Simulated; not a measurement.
# NdAu2K, r2SCAN: a self-consistent calculation at fixed positions

Program: an electronic-structure code (development build), plane waves with its own PAW datasets. The cell is a known structure type with other elements put in, at an estimated volume. It was generated, and needn't be a real material.

## Input

Lengths are in Å, energies in eV and positions fractional. Keys for the starting density, mixing and convergence are left out.

```yaml
crystal:
  lattice:
    - [2.113952, 3.661468, 0.0]
    - [-2.113952, 3.661468, 0.0]
    - [0.0, -2.440979, 7.522858]
  atoms:
    - { symbol: Nd, position: [0.0, 0.0, 0.0] }
    - { symbol: Au, position: [0.26155, 0.26155, 0.78465] }
    - { symbol: Au, position: [0.73845, 0.73845, 0.21535] }
    - { symbol: K, position: [0.5, 0.5, 0.5] }
kpoints:
  mp_grid: { grid: [5, 5, 3], shift: [0.0, 0.0, 0.0] }
magnetization:
  spin_polarized: false
scf:
  occupations: { method: fermi_dirac }
  lower_state_search: "off"
hamiltonian:
  pseudopotentials: { kind: paw }
  xc: r2scan
basis:
  ecutwfc: 500
```

## Result

- Free energy: -35213.6173 eV per cell, -8803.4043 eV per atom (its zero depends on the PAW datasets)
- Energy extrapolated to zero smearing: -35213.4047 eV per cell
- Valence electrons: 61
- k-points at the start of the run: 24
- Spin: not polarised

Electrons near each atom are the smooth valence density's integral over a sphere (radii in Å: Nd 1.40, Au 1.40, K 1.40). The spheres may overlap, only waves up to 11 Å⁻¹ are summed, and the values aren't ionic charges.

| Atom | Electrons |
|---|---|
| Nd 1 | 11.56 |
| Au 2 | 17.92 |
| Au 3 | 17.92 |
| K 4 | 7.87 |

Long-wave Fourier components of the smooth valence density, as its integral over the cell times exp(-iG·r), in electrons:

| h k l | d, Å | Re | Im |
|---|---|---|---|
| 0 0 1 | 7.523 | 11.7 | 0.00 |
| 0 0 2 | 3.761 | -10.9 | 0.00 |
| 0 1 0 | 3.614 | 0.17 | 0.00 |
| 1 0 0 | 3.614 | 0.17 | 0.00 |
| 1 1 -1 | 3.614 | 0.17 | 0.00 |
| 0 1 -1 | 3.483 | -12.8 | 0.00 |
| 1 0 -1 | 3.483 | -12.8 | 0.00 |
| 1 1 0 | 3.483 | -12.7 | 0.00 |
| 0 1 1 | 3.071 | 34.8 | 0.00 |
| 1 0 1 | 3.071 | 34.8 | 0.00 |
| 1 1 -2 | 3.071 | 34.8 | 0.00 |
| 0 1 -2 | 2.844 | -6.67 | 0.00 |
| 1 0 -2 | 2.844 | -6.67 | 0.00 |
| 1 1 1 | 2.844 | -6.67 | 0.00 |

A later search on this cell and these settings reached a state 6.3 meV per atom lower, so the state above isn't the ground state.
